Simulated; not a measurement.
# LaPd2Ir2, a composed functional: a self-consistent calculation at fixed positions

Program: an electronic-structure code (development build), plane waves with its own PAW datasets. The cell is a known structure type with other elements put in, at an estimated volume. It was generated, and needn't be a real material.

## Input

Lengths are in Å, energies in eV and positions fractional. Keys for the starting density, mixing and convergence are left out.

```yaml
crystal:
  lattice:
    - [0.0, 4.291856, 0.0]
    - [4.291856, 0.0, 0.0]
    - [2.145928, 2.145928, -4.948752]
  atoms:
    - { symbol: La, position: [0.0, 0.0, 0.0] }
    - { symbol: Pd, position: [0.75, 0.25, 0.5] }
    - { symbol: Pd, position: [0.25, 0.75, 0.5] }
    - { symbol: Ir, position: [0.375, 0.375, 0.25] }
    - { symbol: Ir, position: [0.625, 0.625, 0.75] }
kpoints:
  mp_grid: { grid: [3, 3, 2], shift: [0, 0, 0] }
magnetization:
  spin_polarized: false
scf:
  occupations: { method: fermi_dirac }
hamiltonian:
  pseudopotentials: { kind: paw }
  xc:
    exchange: pbe
    correlation: pbe
    exx: { coeff: 0.12, omega: 0.15 }
basis:
  ecutwfc: 420
```

## Result

The hybrid ran on the mesh above. Its free energy and density were then corrected to a 5×5×4 mesh, by adding the change that a PBE run showed between the two meshes.

- Free energy: -44072.7779 eV per cell, -8814.5556 eV per atom (its zero depends on the PAW datasets)
- Valence electrons: 81
- k-points at the start of the run: 8
- Spin: not polarised

Electrons near each atom are the smooth valence density's integral over a sphere (radii in Å: La 1.40, Pd 1.40, Ir 1.40). The spheres may overlap, only waves up to 11 Å⁻¹ are summed, and the values aren't ionic charges.

| Atom | Electrons |
|---|---|
| La 1 | 8.17 |
| Pd 2 | 17.74 |
| Pd 3 | 17.74 |
| Ir 4 | 16.25 |
| Ir 5 | 16.25 |

Long-wave Fourier components of the smooth valence density, as its integral over the cell times exp(-iG·r), in electrons:

| h k l | d, Å | Re | Im |
|---|---|---|---|
| 0 0 1 | 4.949 | -23.1 | 0.00 |
| 0 1 0 | 3.938 | -11.6 | 0.00 |
| 0 1 1 | 3.938 | -11.6 | 0.00 |
| 1 0 0 | 3.938 | -11.6 | 0.00 |
| 1 0 1 | 3.938 | -11.6 | 0.00 |
| 1 1 1 | 3.035 | 0.61 | 0.00 |
| 1 -1 0 | 3.035 | 0.61 | 0.00 |
| 0 1 2 | 2.616 | 15.1 | 0.00 |
| 0 1 -1 | 2.616 | 15.1 | 0.00 |
| 1 0 2 | 2.616 | 15.1 | 0.00 |
| 1 0 -1 | 2.616 | 15.1 | 0.00 |
| 1 1 0 | 2.587 | 23.3 | 0.00 |
| 1 1 2 | 2.587 | 23.4 | 0.00 |
| 1 -1 1 | 2.587 | 23.4 | 0.00 |

This state isn't known to be the ground state.
